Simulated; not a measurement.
# B2N4Li6, a composed functional: a self-consistent calculation at fixed positions

Program: an electronic-structure code (development build), plane waves with its own PAW datasets. The cell is a known structure type with other elements put in, at an estimated volume, with no exact symmetry. It was generated, and needn't be a real material.

## Input

Lengths are in Å, energies in eV and positions fractional. Keys for the starting density, mixing and convergence are left out.

```yaml
crystal:
  lattice:
    - [4.85013613, 0.00912302, 0.01239748]
    - [0.00912302, 4.91263812, 0.01241879]
    - [0.0140408, 0.01406516, 5.44591327]
  atoms:
    - { symbol: B, position: [0.017595, 0.993659, 0.005065] }
    - { symbol: B, position: [0.499458, 0.472058, 0.489156] }
    - { symbol: "N", position: [0.310758, 0.288193, 0.520631] }
    - { symbol: "N", position: [0.194228, 0.794825, 0.0] }
    - { symbol: "N", position: [0.71201, 0.703956, 0.513843] }
    - { symbol: "N", position: [0.796314, 0.208321, 0.006988] }
    - { symbol: Li, position: [0.982967, 0.493708, 0.228086] }
    - { symbol: Li, position: [0.993451, 0.508275, 0.752843] }
    - { symbol: Li, position: [0.500892, 0.021334, 0.25444] }
    - { symbol: Li, position: [0.499427, 0.987418, 0.767054] }
    - { symbol: Li, position: [0.005151, 0.018061, 0.497971] }
    - { symbol: Li, position: [0.512167, 0.490114, 0.989405] }
kpoints:
  mp_grid: { grid: [4, 4, 4], shift: [0.0, 0.0, 0.5] }
magnetization:
  spin_polarized: false
scf:
  occupations: { method: fermi_dirac, width: 0.0133 }
  lower_state_search: "off"
hamiltonian:
  pseudopotentials: { kind: paw }
  xc: { exchange: slater, correlation: lda }
basis:
  ecutwfc: 420
```

## Result

- Free energy: -3013.8065 eV per cell, -251.1505 eV per atom (its zero depends on the PAW datasets)
- Energy extrapolated to zero smearing: -3013.8065 eV per cell
- Valence electrons: 44
- k-points at the start of the run: 32
- Spin: not polarised

Electrons near each atom are the smooth valence density's integral over a sphere (radii in Å: B 1.15, N 1.02, Li 1.40). The spheres may overlap, only waves up to 11 Å⁻¹ are summed, and the values aren't ionic charges.

| Atom | Electrons |
|---|---|
| B 1 | 4.07 |
| B 2 | 3.95 |
| N 3 | 5.10 |
| N 4 | 5.10 |
| N 5 | 4.81 |
| N 6 | 4.89 |
| Li 7 | 3.02 |
| Li 8 | 3.05 |
| Li 9 | 2.98 |
| Li 10 | 3.03 |
| Li 11 | 2.92 |
| Li 12 | 2.97 |

Long-wave Fourier components of the smooth valence density, as its integral over the cell times exp(-iG·r), in electrons:

| h k l | d, Å | Re | Im |
|---|---|---|---|
| 0 0 1 | 5.446 | 0.59 | 0.73 |
| 0 1 0 | 4.913 | 0.05 | -0.85 |
| 1 0 0 | 4.850 | 0.07 | 0.57 |
| 0 1 1 | 3.657 | 2.62 | 0.08 |
| 0 1 -1 | 3.639 | 3.86 | 0.89 |
| 1 0 1 | 3.631 | 4.73 | -0.42 |
| 1 0 -1 | 3.613 | 3.79 | 0.40 |
| 1 1 0 | 3.458 | 0.10 | 0.16 |
| 1 -1 0 | 3.445 | 0.05 | -2.07 |
| 1 1 1 | 2.929 | 12.4 | -1.11 |
| 1 -1 1 | 2.912 | -13.2 | 0.85 |
| 1 -1 -1 | 2.911 | -12.8 | -0.81 |
| 1 1 -1 | 2.910 | 12.2 | 0.53 |
| 0 0 2 | 2.723 | 11.2 | -1.23 |

This state isn't known to be the ground state.
